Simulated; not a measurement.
# Rb2Pt3S3, LDA with spin-orbit coupling: a self-consistent calculation at fixed positions

Program: an electronic-structure code (development build), plane waves with its own PAW datasets. The cell is a crystal's, with a point defect. It was generated, and needn't be a real material.

## Input

Lengths are in Å, energies in eV and positions fractional. Keys for the starting density, mixing and convergence are left out.

```yaml
crystal:
  lattice:
    - [-3.047715, 5.389284, 0.015841]
    - [3.12176, 0.063085, 6.510525]
    - [3.175389, 5.464545, 0.025651]
  atoms:
    - { symbol: Rb, position: [0.378002, 0.717502, 0.620749] }
    - { symbol: Rb, position: [0.706752, 0.319718, 0.279868] }
    - { symbol: Pt, position: [0.942218, 0.965597, 0.012106] }
    - { symbol: S, position: [0.93501, 0.234538, 0.732685] }
    - { symbol: S, position: [0.712074, 0.742394, 0.980521] }
    - { symbol: S, position: [0.050485, 0.764339, 0.261306] }
    - { symbol: Pt, position: [0.005068, 0.008425, 0.50988] }
    - { symbol: Pt, position: [0.494773, 0.008582, 0.995473] }
kpoints:
  mp_grid: { grid: [4, 3, 4], shift: [0.5, 0.0, 0.0] }
magnetization:
  noncollinear: true
  spin_orbit: true
scf:
  occupations: { method: fermi_dirac, width: 0.0216 }
hamiltonian:
  pseudopotentials: { kind: paw_fr }
  xc: lda
basis:
  ecutwfc: 420
```

## Result

- Free energy: -45788.1273 eV per cell, -5723.5159 eV per atom (its zero depends on the PAW datasets)
- Energy extrapolated to zero smearing: -45788.1272 eV per cell
- Valence electrons: 90
- k-points at the start of the run: 24
- Spin: spinor wavefunctions, with every site's spin moment under 0.01 μB

Electrons near each atom are the smooth valence density's integral over a sphere (radii in Å: Rb 1.40, Pt 1.40, S 1.32). The spheres may overlap, only waves up to 11 Å⁻¹ are summed, and the values aren't ionic charges.

| Atom | Electrons |
|---|---|
| Rb 1 | 7.45 |
| Rb 2 | 7.45 |
| Pt 3 | 17.38 |
| S 4 | 5.55 |
| S 5 | 5.70 |
| S 6 | 5.38 |
| Pt 7 | 16.85 |
| Pt 8 | 17.00 |

Long-wave Fourier components of the smooth valence density, as its integral over the cell times exp(-iG·r), in electrons:

| h k l | d, Å | Re | Im |
|---|---|---|---|
| 0 1 0 | 6.505 | 43.9 | 7.25 |
| 1 0 1 | 5.426 | -8.12 | 9.53 |
| 0 1 1 | 5.042 | 14.0 | 6.23 |
| 0 0 1 | 5.018 | 12.4 | -1.24 |
| 1 0 0 | 4.944 | 14.6 | 10.7 |
| 1 -1 0 | 4.940 | 8.25 | 3.11 |
| 1 1 1 | 4.183 | -15.3 | 7.66 |
| 1 -1 1 | 4.151 | -20.9 | -0.10 |
| 0 2 1 | 3.405 | 18.6 | 5.29 |
| 0 1 -1 | 3.384 | 14.0 | 1.59 |
| 1 1 0 | 3.369 | 18.1 | 1.55 |
| 1 -2 0 | 3.365 | 15.2 | -5.15 |
| 0 2 0 | 3.253 | 17.7 | 3.76 |
| 1 -1 -1 | 3.111 | 4.06 | -2.63 |

This state isn't known to be the ground state.
